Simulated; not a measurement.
# Fe2Sb2Se, HSE06: a self-consistent calculation at fixed positions

Program: an electronic-structure code (development build), plane waves with its own PAW datasets. The cell is a known structure type with other elements put in, at an estimated volume. It was generated, and needn't be a real material.

## Input

Lengths are in Å, energies in eV and positions fractional. Keys for the starting density, mixing and convergence are left out.

```yaml
crystal:
  lattice:
    - [0.0, 4.23363, 0.0]
    - [4.23363, 0.0, 0.0]
    - [2.116815, 2.116815, -5.608053]
  atoms:
    - { symbol: Fe, position: [0.75, 0.25, 0.5] }
    - { symbol: Fe, position: [0.25, 0.75, 0.5] }
    - { symbol: Sb, position: [0.375, 0.375, 0.25] }
    - { symbol: Sb, position: [0.625, 0.625, 0.75] }
    - { symbol: Se, position: [0.0, 0.0, 0.0] }
kpoints:
  mp_grid: { grid: [3, 3, 2], shift: [0, 0, 0] }
magnetization:
  spin_polarized: false
scf:
  occupations: { method: cold, width: 0.0751 }
hamiltonian:
  pseudopotentials: { kind: paw }
  xc: hse06
basis:
  ecutwfc: 420
```

## Result

The hybrid ran on the mesh above. Its free energy and density were then corrected to a 5×5×3 mesh, by adding the change that a PBE run showed between the two meshes.

- Free energy: -27399.9115 eV per cell, -5479.9823 eV per atom (its zero depends on the PAW datasets)
- Valence electrons: 78
- k-points at the start of the run: 8
- Spin: not polarised

Electrons near each atom are the smooth valence density's integral over a sphere (radii in Å: Fe 1.40, Sb 1.40, Se 1.40). The spheres may overlap, only waves up to 11 Å⁻¹ are summed, and the values aren't ionic charges.

| Atom | Electrons |
|---|---|
| Fe 1 | 15.70 |
| Fe 2 | 15.70 |
| Sb 3 | 13.24 |
| Sb 4 | 13.24 |
| Se 5 | 14.74 |

Long-wave Fourier components of the smooth valence density, as its integral over the cell times exp(-iG·r), in electrons:

| h k l | d, Å | Re | Im |
|---|---|---|---|
| 0 0 1 | 5.608 | -14.7 | 0.00 |
| 0 1 0 | 3.961 | -2.55 | 0.00 |
| 0 1 1 | 3.961 | -2.52 | 0.00 |
| 1 0 0 | 3.961 | -2.55 | 0.00 |
| 1 0 1 | 3.961 | -2.52 | 0.00 |
| 1 1 1 | 2.994 | 5.50 | 0.00 |
| 1 -1 0 | 2.994 | 5.54 | 0.00 |
| 0 0 2 | 2.804 | 15.8 | 0.00 |
| 0 1 2 | 2.802 | 22.2 | 0.00 |
| 0 1 -1 | 2.802 | 22.2 | 0.00 |
| 1 0 2 | 2.802 | 22.2 | 0.00 |
| 1 0 -1 | 2.802 | 22.2 | 0.00 |
| 1 1 0 | 2.641 | 31.1 | 0.00 |
| 1 1 2 | 2.641 | 31.0 | 0.00 |

This state isn't known to be the ground state.
